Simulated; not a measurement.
# Mn2C2O6, PBE +U: a self-consistent calculation at fixed positions

Program: an electronic-structure code (development build), plane waves with its own PAW datasets. The cell is a known structure type with other elements put in, at an estimated volume. It was generated, and needn't be a real material.

## Input

Lengths are in Å, energies in eV and positions fractional. Keys for the starting density, mixing and convergence are left out.

```yaml
crystal:
  lattice:
    - [4.3516186, 0.0, 0.0]
    - [-2.17580979, 3.76861343, 0.0]
    - [0.0, -2.51240599, 4.18205413]
  atoms:
    - { symbol: Mn, position: [0.0, 0.0, 0.0] }
    - { symbol: Mn, position: [0.5, 0.0, 0.5] }
    - { symbol: C, position: [0.25, 0.5, 0.75] }
    - { symbol: C, position: [0.75, 0.5, 0.25] }
    - { symbol: O, position: [0.5387, 0.5, 0.75] }
    - { symbol: O, position: [0.25, 0.7887, 0.75] }
    - { symbol: O, position: [0.9613, 0.2113, 0.75] }
    - { symbol: O, position: [0.4613, 0.5, 0.25] }
    - { symbol: O, position: [0.75, 0.2113, 0.25] }
    - { symbol: O, position: [0.0387, 0.7887, 0.25] }
kpoints:
  mp_grid: { grid: [5, 6, 4], shift: [0.5, 0.5, 0.0] }
magnetization:
  spin_polarized: true
scf:
  occupations: { method: methfessel_paxton, width: 0.0427 }
hamiltonian:
  pseudopotentials: { kind: paw }
  xc: pbe
  hubbard:
    projectors: all-electron-ortho-atomic
    sites:
      - { species: Mn, l: d, u_eff: 6.48 }
      - { species: O, l: p, u_eff: 0.0 }
    v: [{ species: [Mn, O], l: [d, p], v: 1.1, r_cut: 2.25 }]
basis:
  ecutwfc: 420
```

## Result

- Free energy: -11692.3299 eV per cell, -1169.2330 eV per atom (its zero depends on the PAW datasets)
- Energy extrapolated to zero smearing: -11692.3299 eV per cell
- Valence electrons: 74
- k-points at the start of the run: 60 (the crystal's symmetry wasn't imposed)
- Spin: collinear
- Total spin moment of the cell: about 0.0 μB

Electrons near each atom are the smooth valence density's integral over a sphere (radii in Å: Mn 1.40, C 1.06, O 0.95). The spheres may overlap, only waves up to 11 Å⁻¹ are summed, and the values aren't ionic charges. The spin moments are the program's own, from other spheres that don't overlap.

| Atom | Electrons | Spin moment, μB |
|---|---|---|
| Mn 1 | 16.27 | 3.76 |
| Mn 2 | 16.26 | -3.76 |
| C 3 | 6.42 | 0.00 |
| C 4 | 6.42 | 0.00 |
| O 5 | 6.23 | 0.00 |
| O 6 | 6.23 | 0.00 |
| O 7 | 6.23 | 0.00 |
| O 8 | 6.23 | 0.00 |
| O 9 | 6.23 | 0.00 |
| O 10 | 6.23 | 0.00 |

Long-wave Fourier components of the smooth valence density, as its integral over the cell times exp(-iG·r), in electrons:

| h k l | d, Å | Re | Im |
|---|---|---|---|
| 0 1 0 | 3.231 | 12.4 | 0.00 |
| 1 -1 1 | 3.231 | 12.4 | 0.00 |
| 1 0 -1 | 3.231 | 12.4 | 0.00 |
| 1 -1 -1 | 2.411 | 25.0 | 0.00 |
| 1 0 1 | 2.411 | 25.0 | 0.00 |
| 0 1 -2 | 2.411 | 25.0 | 0.00 |
| 1 -2 1 | 2.176 | 9.78 | 0.00 |
| 1 1 -1 | 2.176 | 9.78 | 0.00 |
| 2 -1 0 | 2.176 | 9.78 | 0.00 |
| 0 0 2 | 2.091 | -6.21 | 0.00 |
| 1 -2 0 | 1.930 | -14.3 | 0.00 |
| 1 1 0 | 1.930 | 14.3 | 0.00 |
| 2 -1 -1 | 1.930 | 14.3 | 0.00 |
| 2 -1 1 | 1.930 | -14.3 | 0.00 |

This state isn't known to be the ground state.
